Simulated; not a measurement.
# NaCd4As3, PBE: a self-consistent calculation at fixed positions

Program: an electronic-structure code (development build), plane waves with its own PAW datasets. The cell is strained, with displaced atoms. It was generated, and needn't be a real material.

## Input

Lengths are in Å, energies in eV and positions fractional. Keys for the starting density, mixing and convergence are left out.

```yaml
crystal:
  lattice:
    - [2.214489, 3.680718, -0.112673]
    - [-2.360925, 3.765263, -0.001834]
    - [-0.230538, -2.648614, 11.407502]
  atoms:
    - { symbol: Na, position: [0.47403, 0.505271, 0.501718] }
    - { symbol: Cd, position: [0.111992, 0.084568, 0.289771] }
    - { symbol: Cd, position: [0.895393, 0.901235, 0.711871] }
    - { symbol: Cd, position: [0.298883, 0.290986, 0.901136] }
    - { symbol: Cd, position: [0.685744, 0.712028, 0.099304] }
    - { symbol: As, position: [0.222514, 0.210001, 0.668309] }
    - { symbol: As, position: [0.763419, 0.800207, 0.347235] }
    - { symbol: As, position: [0.007425, 0.024249, 0.994228] }
kpoints:
  mp_grid: { grid: [5, 5, 2], shift: [0.5, 0.0, 0.0] }
magnetization:
  spin_polarized: false
scf:
  occupations: { method: fermi_dirac }
  lower_state_search: "off"
hamiltonian:
  pseudopotentials: { kind: paw }
  xc: pbe
basis:
  ecutwfc: 420
```

## Result

- Free energy: -49073.8880 eV per cell, -6134.2360 eV per atom (its zero depends on the PAW datasets)
- Energy extrapolated to zero smearing: -49073.8813 eV per cell
- Valence electrons: 134
- k-points at the start of the run: 26
- Spin: not polarised

Electrons near each atom are the smooth valence density's integral over a sphere (radii in Å: Na 1.40, Cd 1.40, As 1.40). The spheres may overlap, only waves up to 11 Å⁻¹ are summed, and the values aren't ionic charges.

| Atom | Electrons |
|---|---|
| Na 1 | 8.24 |
| Cd 2 | 18.79 |
| Cd 3 | 18.82 |
| Cd 4 | 18.77 |
| Cd 5 | 18.67 |
| As 6 | 14.16 |
| As 7 | 14.11 |
| As 8 | 14.08 |

Long-wave Fourier components of the smooth valence density, as its integral over the cell times exp(-iG·r), in electrons:

| h k l | d, Å | Re | Im |
|---|---|---|---|
| 0 0 1 | 11.355 | 12.4 | 1.38 |
| 0 0 2 | 5.678 | -10.1 | 2.20 |
| 0 1 0 | 3.949 | 29.4 | -0.55 |
| 0 1 -1 | 3.838 | -17.3 | -2.03 |
| 0 0 3 | 3.785 | 38.5 | -2.15 |
| 1 0 -1 | 3.781 | -14.7 | -3.16 |
| 1 0 0 | 3.779 | 20.5 | -2.66 |
| 1 1 -1 | 3.710 | 22.9 | -3.20 |
| 0 1 1 | 3.630 | 22.3 | -3.80 |
| 1 1 0 | 3.610 | -18.0 | -2.32 |
| 1 1 -2 | 3.449 | 21.0 | -0.41 |
| 1 0 -2 | 3.422 | -35.4 | -1.11 |
| 1 0 1 | 3.417 | 19.1 | 1.89 |
| 0 1 -2 | 3.387 | -37.8 | -2.67 |

This state isn't known to be the ground state.
